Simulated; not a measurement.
# Cs2Lu2Cd2Te6, a composed functional: a self-consistent calculation at fixed positions

Program: an electronic-structure code (development build), plane waves with its own PAW datasets. The cell matches entry 4304175 of the Crystallography Open Database, at 1.024 times its volume per atom.

## Input

Lengths are in Å, energies in eV and positions fractional. Keys for the starting density, mixing and convergence are left out.

```yaml
crystal:
  lattice:
    - [2.23995207, 8.48853124, 0.0]
    - [2.23995207, -8.48853124, 0.0]
    - [0.0, 0.0, -11.76630089]
  atoms:
    - { symbol: Cs, position: [0.74838, 0.25162, 0.25] }
    - { symbol: Cs, position: [0.25162, 0.74838, 0.75] }
    - { symbol: Lu, position: [0.0, 0.0, 0.5] }
    - { symbol: Lu, position: [0.0, 0.0, 0.0] }
    - { symbol: Cd, position: [0.45883, 0.54117, 0.25] }
    - { symbol: Cd, position: [0.54117, 0.45883, 0.75] }
    - { symbol: Te, position: [0.37814, 0.62186, 0.4571] }
    - { symbol: Te, position: [0.62186, 0.37814, 0.9571] }
    - { symbol: Te, position: [0.62186, 0.37814, 0.5429] }
    - { symbol: Te, position: [0.37814, 0.62186, 0.0429] }
    - { symbol: Te, position: [0.0632, 0.9368, 0.25] }
    - { symbol: Te, position: [0.9368, 0.0632, 0.75] }
kpoints:
  mp_grid: { grid: [4, 4, 2], shift: [0.0, 0.0, 0.5] }
magnetization:
  spin_polarized: false
scf:
  occupations: { method: fermi_dirac, width: 0.0819 }
  lower_state_search: "off"
hamiltonian:
  pseudopotentials: { kind: paw }
  xc: { exchange: r2scan, correlation: pbe }
basis:
  ecutwfc: 500
```

## Result

- Free energy: -99371.6093 eV per cell, -8280.9674 eV per atom (its zero depends on the PAW datasets)
- Energy extrapolated to zero smearing: -99371.6093 eV per cell
- Valence electrons: 204
- k-points at the start of the run: 7
- Spin: not polarised

Electrons near each atom are the smooth valence density's integral over a sphere (radii in Å: Cs 1.40, Lu 1.40, Cd 1.40, Te 1.40). The spheres may overlap, only waves up to 11 Å⁻¹ are summed, and the values aren't ionic charges.

| Atom | Electrons |
|---|---|
| Cs 1 | 6.69 |
| Cs 2 | 6.69 |
| Lu 3 | 22.65 |
| Lu 4 | 22.65 |
| Cd 5 | 18.73 |
| Cd 6 | 18.73 |
| Te 7 | 14.20 |
| Te 8 | 14.20 |
| Te 9 | 14.20 |
| Te 10 | 14.20 |
| Te 11 | 14.23 |
| Te 12 | 14.23 |

Long-wave Fourier components of the smooth valence density, as its integral over the cell times exp(-iG·r), in electrons:

| h k l | d, Å | Re | Im |
|---|---|---|---|
| 1 -1 0 | 8.489 | 87.5 | 0.00 |
| 1 -1 1 | 6.884 | 12.7 | 0.00 |
| 1 -1 -1 | 6.884 | -12.7 | 0.00 |
| 0 0 2 | 5.883 | 15.7 | 0.00 |
| 1 -1 2 | 4.835 | 7.58 | 0.00 |
| 1 -1 -2 | 4.835 | 7.58 | 0.00 |
| 0 1 0 | 4.332 | -3.78 | 0.00 |
| 1 0 0 | 4.332 | -3.78 | 0.00 |
| 2 -2 0 | 4.244 | 17.9 | 0.00 |
| 0 1 1 | 4.065 | 16.4 | 0.00 |
| 0 1 -1 | 4.065 | -16.4 | 0.00 |
| 1 0 1 | 4.065 | -16.4 | 0.00 |
| 1 0 -1 | 4.065 | 16.4 | 0.00 |
| 2 -2 1 | 3.993 | 4.98 | 0.00 |

This state isn't known to be the ground state.
